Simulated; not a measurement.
# Br4S4Sb4, a composed functional: a self-consistent calculation at fixed positions

Program: an electronic-structure code (development build), plane waves with its own PAW datasets. The cell is strained, with displaced atoms. It was generated, and needn't be a real material.

## Input

Lengths are in Å, energies in eV and positions fractional. Keys for the starting density, mixing and convergence are left out.

```yaml
crystal:
  lattice:
    - [7.862112, -0.010689, 0.026742]
    - [-0.012679, 9.305694, -0.002898]
    - [0.012864, -0.001175, 3.812839]
  atoms:
    - { symbol: Br, position: [0.513479, 0.824262, 0.261768] }
    - { symbol: Br, position: [0.492774, 0.167817, 0.757172] }
    - { symbol: Br, position: [0.009382, 0.675962, 0.255114] }
    - { symbol: Br, position: [0.992615, 0.313539, 0.768976] }
    - { symbol: S, position: [0.83553, 0.043712, 0.238885] }
    - { symbol: S, position: [0.160242, 0.952604, 0.737948] }
    - { symbol: S, position: [0.337855, 0.454405, 0.229458] }
    - { symbol: S, position: [0.665661, 0.551756, 0.72688] }
    - { symbol: Sb, position: [0.112098, 0.132111, 0.266436] }
    - { symbol: Sb, position: [0.881599, 0.865901, 0.750594] }
    - { symbol: Sb, position: [0.615895, 0.363922, 0.236011] }
    - { symbol: Sb, position: [0.376374, 0.635026, 0.759754] }
kpoints:
  mp_grid: { grid: [3, 2, 5], shift: [0.0, 0.0, 0.0] }
magnetization:
  spin_polarized: false
scf:
  occupations: { method: gaussian, width: 0.1173 }
  lower_state_search: "off"
hamiltonian:
  pseudopotentials: { kind: paw }
  xc: { exchange: { slater: 0.76, b88: 0.24 }, correlation: vwn5 }
basis:
  ecutwfc: 420
```

## Result

- Free energy: -40008.7976 eV per cell, -3334.0665 eV per atom (its zero depends on the PAW datasets)
- Energy extrapolated to zero smearing: -40008.7976 eV per cell
- Valence electrons: 112
- k-points at the start of the run: 16
- Spin: not polarised

Electrons near each atom are the smooth valence density's integral over a sphere (radii in Å: Br 1.40, S 1.32, Sb 1.40). The spheres may overlap, only waves up to 11 Å⁻¹ are summed, and the values aren't ionic charges.

| Atom | Electrons |
|---|---|
| Br 1 | 6.09 |
| Br 2 | 6.09 |
| Br 3 | 6.10 |
| Br 4 | 6.13 |
| S 5 | 5.50 |
| S 6 | 5.49 |
| S 7 | 5.48 |
| S 8 | 5.40 |
| Sb 9 | 13.20 |
| Sb 10 | 13.17 |
| Sb 11 | 13.11 |
| Sb 12 | 13.11 |

Long-wave Fourier components of the smooth valence density, as its integral over the cell times exp(-iG·r), in electrons:

| h k l | d, Å | Re | Im |
|---|---|---|---|
| 0 1 0 | 9.306 | 1.07 | 0.36 |
| 1 0 0 | 7.862 | 0.61 | 0.22 |
| 1 -1 0 | 6.014 | 24.3 | 0.76 |
| 1 1 0 | 5.997 | 24.9 | 0.65 |
| 0 2 0 | 4.653 | -3.02 | -0.85 |
| 1 -2 0 | 4.009 | 21.9 | 0.21 |
| 1 2 0 | 3.999 | -22.3 | -0.88 |
| 2 0 0 | 3.931 | 13.6 | -0.30 |
| 0 0 1 | 3.813 | 0.67 | 0.03 |
| 2 -1 0 | 3.625 | 26.1 | 1.11 |
| 2 1 0 | 3.618 | -23.6 | -1.77 |
| 0 1 -1 | 3.529 | 18.5 | -1.05 |
| 0 1 1 | 3.527 | -22.0 | -0.45 |
| 1 0 1 | 3.440 | -0.90 | 0.67 |

This state isn't known to be the ground state.
